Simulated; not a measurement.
# BaTiO3, a composed functional: a self-consistent calculation at fixed positions

Program: an electronic-structure code (development build), plane waves with its own PAW datasets. The cell is strained, with displaced atoms. It was generated, and needn't be a real material.

## Input

Lengths are in Å, energies in eV and positions fractional. Keys for the starting density, mixing and convergence are left out.

```yaml
crystal:
  lattice:
    - [4.079017, -0.023957, 0.009936]
    - [-0.013638, 4.063245, 0.017057]
    - [0.020194, 0.02723, 4.018558]
  atoms:
    - { symbol: Ba, position: [0.010357, 0.024878, 0.00764] }
    - { symbol: Ti, position: [0.488249, 0.454874, 0.486274], spin: 1.0 }
    - { symbol: O, position: [0.510727, 0.479123, 0.990001] }
    - { symbol: O, position: [0.030923, 0.513857, 0.529806] }
    - { symbol: O, position: [0.528984, 0.01006, 0.553165] }
kpoints:
  mp_grid: { grid: [3, 3, 3], shift: [0, 0, 0] }
magnetization:
  spin_polarized: true
scf:
  occupations: { method: fermi_dirac, width: 0.0113 }
hamiltonian:
  pseudopotentials: { kind: paw }
  xc:
    exchange: pbe
    correlation: pbe
    exx: { coeff: 0.496, omega: 0.176 }
basis:
  ecutwfc: 420
```

## Result

The hybrid ran on the mesh above. Its free energy and density were then corrected to a 5×5×5 mesh, by adding the change that a PBE run showed between the two meshes.

- Free energy: -10167.3051 eV per cell, -2033.4610 eV per atom (its zero depends on the PAW datasets)
- Valence electrons: 40
- k-points at the start of the run: 14
- Spin: collinear, with every site's spin moment under 0.01 μB

Electrons near each atom are the smooth valence density's integral over a sphere (radii in Å: Ba 1.40, Ti 1.40, O 0.95). The spheres may overlap, only waves up to 11 Å⁻¹ are summed, and the values aren't ionic charges.

| Atom | Electrons |
|---|---|
| Ba 1 | 7.40 |
| Ti 2 | 11.59 |
| O 3 | 5.77 |
| O 4 | 5.77 |
| O 5 | 5.78 |

Long-wave Fourier components of the smooth valence density, as its integral over the cell times exp(-iG·r), in electrons:

| h k l | d, Å | Re | Im |
|---|---|---|---|
| 1 0 0 | 4.079 | -8.46 | -0.72 |
| 0 1 0 | 4.063 | -8.16 | -3.83 |
| 0 0 1 | 4.018 | -8.04 | 2.05 |
| 1 -1 0 | 2.892 | 5.32 | -1.01 |
| 1 0 1 | 2.873 | 5.09 | 0.24 |
| 0 1 1 | 2.873 | 5.20 | 1.51 |
| 1 1 0 | 2.865 | 5.26 | 4.36 |
| 1 0 -1 | 2.852 | 5.37 | 1.18 |
| 0 1 -1 | 2.841 | 5.35 | -0.02 |
| 1 -1 -1 | 2.350 | 7.46 | 2.05 |
| 1 1 1 | 2.347 | 6.86 | -6.25 |
| 1 -1 1 | 2.345 | 6.92 | -2.45 |
| 1 1 -1 | 2.319 | 7.41 | -1.87 |
| 2 0 0 | 2.039 | 14.7 | -2.19 |

This state isn't known to be the ground state.
